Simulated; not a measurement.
# I2O2Br2, PBE: a self-consistent calculation at fixed positions

Program: an electronic-structure code (development build), plane waves with its own PAW datasets. The cell is strained, with displaced atoms. It was generated, and needn't be a real material.

## Input

Lengths are in Å, energies in eV and positions fractional. Keys for the starting density, mixing and convergence are left out.

```yaml
crystal:
  lattice:
    - [4.088803, -0.006838, -0.025751]
    - [-0.006098, 3.649442, -0.001128]
    - [-0.055006, -0.002702, 8.807525]
  atoms:
    - { symbol: I, position: [0.000996, 0.500185, 0.106065] }
    - { symbol: I, position: [0.498142, 0.996996, 0.887631] }
    - { symbol: O, position: [0.968727, 0.987605, 0.977239] }
    - { symbol: O, position: [0.504198, 0.499492, 0.022402] }
    - { symbol: Br, position: [0.981575, 0.990903, 0.335109] }
    - { symbol: Br, position: [0.492145, 0.517034, 0.671523] }
kpoints:
  mp_grid: { grid: [5, 5, 2], shift: [0.5, 0.5, 0.5] }
magnetization:
  spin_polarized: false
scf:
  occupations: { method: fermi_dirac }
  lower_state_search: "off"
hamiltonian:
  pseudopotentials: { kind: paw }
  xc: pbe
basis:
  ecutwfc: 420
```

## Result

- Free energy: -21716.5281 eV per cell, -3619.4213 eV per atom (its zero depends on the PAW datasets)
- Energy extrapolated to zero smearing: -21716.4799 eV per cell
- Valence electrons: 60
- k-points at the start of the run: 25
- Spin: not polarised

Electrons near each atom are the smooth valence density's integral over a sphere (radii in Å: I 1.40, O 0.95, Br 1.40). The spheres may overlap, only waves up to 11 Å⁻¹ are summed, and the values aren't ionic charges.

| Atom | Electrons |
|---|---|
| I 1 | 15.23 |
| I 2 | 15.26 |
| O 3 | 5.73 |
| O 4 | 5.71 |
| Br 5 | 6.09 |
| Br 6 | 6.12 |

Long-wave Fourier components of the smooth valence density, as its integral over the cell times exp(-iG·r), in electrons:

| h k l | d, Å | Re | Im |
|---|---|---|---|
| 0 0 1 | 8.807 | 29.5 | 0.60 |
| 0 0 2 | 4.404 | 10.2 | 0.47 |
| 1 0 0 | 4.088 | -0.10 | 1.18 |
| 1 0 -1 | 3.726 | -0.41 | 20.9 |
| 1 0 1 | 3.691 | 0.53 | -19.3 |
| 0 1 0 | 3.649 | 0.02 | 1.21 |
| 0 1 -1 | 3.372 | -0.10 | -8.96 |
| 0 1 1 | 3.371 | -0.76 | 9.38 |
| 1 0 -2 | 3.015 | 1.47 | 13.1 |
| 1 0 2 | 2.978 | 0.35 | -11.5 |
| 0 0 3 | 2.936 | 4.24 | -0.86 |
| 0 1 -2 | 2.811 | -0.43 | -25.0 |
| 0 1 2 | 2.809 | -0.74 | 25.3 |
| 1 -1 0 | 2.727 | -5.63 | 0.98 |

This state isn't known to be the ground state.
